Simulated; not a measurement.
# TlBi2F6Pd, r2SCAN: a self-consistent calculation at fixed positions

Program: an electronic-structure code (development build), plane waves with its own PAW datasets. The cell is a known structure type with other elements put in, then strained and with its atoms displaced. It was generated, and needn't be a real material.

## Input

Lengths are in Å, energies in eV and positions fractional. Keys for the starting density, mixing and convergence are left out.

```yaml
crystal:
  lattice:
    - [-0.008209, 4.408901, 4.389169]
    - [4.436394, -0.030558, 4.411519]
    - [4.367594, 4.362451, 0.038242]
  atoms:
    - { symbol: Tl, position: [0.476465, 0.510419, 0.522379] }
    - { symbol: Bi, position: [0.222411, 0.265348, 0.251501] }
    - { symbol: Bi, position: [0.765072, 0.76435, 0.738797] }
    - { symbol: F, position: [0.816936, 0.218776, 0.20568] }
    - { symbol: F, position: [0.260459, 0.780088, 0.190336] }
    - { symbol: F, position: [0.190335, 0.753123, 0.825816] }
    - { symbol: F, position: [0.794394, 0.212073, 0.740927] }
    - { symbol: F, position: [0.201048, 0.205757, 0.801401] }
    - { symbol: F, position: [0.753367, 0.773724, 0.24595] }
    - { symbol: Pd, position: [0.995746, 0.054327, 0.982345] }
kpoints:
  mp_grid: { grid: [4, 4, 4], shift: [0.0, 0.5, 0.5] }
magnetization:
  spin_polarized: false
scf:
  occupations: { method: cold, width: 0.0291 }
  lower_state_search: "off"
hamiltonian:
  pseudopotentials: { kind: paw }
  xc: r2scan
basis:
  ecutwfc: 500
```

## Result

- Free energy: -48114.0423 eV per cell, -4811.4042 eV per atom (its zero depends on the PAW datasets)
- Energy extrapolated to zero smearing: -48114.0421 eV per cell
- Valence electrons: 103
- k-points at the start of the run: 32
- Spin: not polarised

Electrons near each atom are the smooth valence density's integral over a sphere (radii in Å: Tl 1.40, Bi 1.40, F 0.96, Pd 1.40). The spheres may overlap, only waves up to 11 Å⁻¹ are summed, and the values aren't ionic charges.

| Atom | Electrons |
|---|---|
| Tl 1 | 11.20 |
| Bi 2 | 12.49 |
| Bi 3 | 12.49 |
| F 4 | 6.87 |
| F 5 | 6.68 |
| F 6 | 6.70 |
| F 7 | 6.72 |
| F 8 | 7.09 |
| F 9 | 6.67 |
| Pd 10 | 19.27 |

Long-wave Fourier components of the smooth valence density, as its integral over the cell times exp(-iG·r), in electrons:

| h k l | d, Å | Re | Im |
|---|---|---|---|
| 0 1 0 | 5.123 | 10.9 | -3.90 |
| 1 0 0 | 5.088 | 16.5 | -1.01 |
| 1 1 1 | 5.076 | 6.95 | -2.22 |
| 0 0 1 | 5.017 | 12.9 | 2.62 |
| 0 1 1 | 4.405 | 15.5 | -1.75 |
| 1 0 1 | 4.400 | 15.3 | -1.58 |
| 1 1 0 | 4.381 | 14.9 | -5.84 |
| 1 -1 0 | 3.141 | 25.0 | 12.0 |
| 1 2 1 | 3.128 | 23.3 | -9.67 |
| 2 1 1 | 3.111 | 24.0 | -2.65 |
| 0 1 -1 | 3.099 | 23.9 | -4.71 |
| 1 1 2 | 3.086 | 25.5 | -5.09 |
| 1 0 -1 | 3.085 | 26.7 | -6.63 |
| 0 2 1 | 2.677 | 2.96 | -3.84 |

This state isn't known to be the ground state.
